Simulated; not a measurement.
# In8CoCe2, PBE: a self-consistent calculation at fixed positions

Program: an electronic-structure code (development build), plane waves with its own PAW datasets. The cell is a slab in vacuum. It was generated, and needn't be a real material.

## Input

Lengths are in Å, energies in eV and positions fractional. Keys for the starting density, mixing and convergence are left out.

```yaml
crystal:
  lattice:
    - [4.745925, 0.0, 0.0]
    - [0.026794, 12.284601, 0.0]
    - [0.0, 0.0, 15.879783]
  atoms:
    - { symbol: In, position: [0.011705, 0.496626, 0.07619] }
    - { symbol: In, position: [0.502679, 0.525979, 0.227234] }
    - { symbol: In, position: [0.483501, 0.293448, 0.069652] }
    - { symbol: In, position: [0.538758, 0.707168, 0.074684] }
    - { symbol: Co, position: [0.987071, 0.003084, 0.226848] }
    - { symbol: Ce, position: [0.975561, 0.308678, 0.230005] }
    - { symbol: Ce, position: [0.881119, 0.685037, 0.223989] }
    - { symbol: In, position: [0.983959, 0.131406, 0.06856] }
    - { symbol: In, position: [0.46066, 0.113019, 0.234851] }
    - { symbol: In, position: [0.964178, 0.882416, 0.07788] }
    - { symbol: In, position: [0.562853, 0.872073, 0.233571] }
kpoints:
  mp_grid: { grid: [4, 2, 1], shift: [0.5, 0.0, 0.0] }
magnetization:
  spin_polarized: false
scf:
  occupations: { method: fermi_dirac }
  lower_state_search: "off"
hamiltonian:
  pseudopotentials: { kind: paw }
  xc: pbe
basis:
  ecutwfc: 420
```

## Result

- Free energy: -63054.7360 eV per cell, -5732.2487 eV per atom (its zero depends on the PAW datasets)
- Energy extrapolated to zero smearing: -63054.3203 eV per cell
- Valence electrons: 145
- k-points at the start of the run: 4
- Spin: not polarised

Electrons near each atom are the smooth valence density's integral over a sphere (radii in Å: In 1.40, Co 1.39, Ce 1.40). The spheres may overlap, only waves up to 11 Å⁻¹ are summed, and the values aren't ionic charges.

| Atom | Electrons |
|---|---|
| In 1 | 11.33 |
| In 2 | 11.56 |
| In 3 | 11.35 |
| In 4 | 11.42 |
| Co 5 | 16.31 |
| Ce 6 | 9.26 |
| Ce 7 | 9.51 |
| In 8 | 11.35 |
| In 9 | 11.46 |
| In 10 | 11.38 |
| In 11 | 11.57 |

Long-wave Fourier components of the smooth valence density, as its integral over the cell times exp(-iG·r), in electrons:

| h k l | d, Å | Re | Im |
|---|---|---|---|
| 0 0 1 | 15.880 | 67.0 | -105 |
| 0 1 0 | 12.285 | 12.6 | 1.41 |
| 0 1 1 | 9.716 | 2.60 | -13.8 |
| 0 1 -1 | 9.716 | -2.68 | 12.6 |
| 0 0 2 | 7.940 | -34.1 | -65.8 |
| 0 1 2 | 6.668 | -12.7 | -4.94 |
| 0 1 -2 | 6.668 | -15.8 | -2.65 |
| 0 2 0 | 6.142 | 6.81 | -4.17 |
| 0 2 1 | 5.729 | -9.00 | -11.9 |
| 0 2 -1 | 5.729 | -1.24 | 10.9 |
| 0 0 3 | 5.293 | -14.9 | 7.41 |
| 0 1 3 | 4.861 | -5.47 | 10.5 |
| 0 1 -3 | 4.861 | -1.78 | -18.4 |
| 0 2 2 | 4.858 | -19.5 | 5.14 |

This state isn't known to be the ground state.
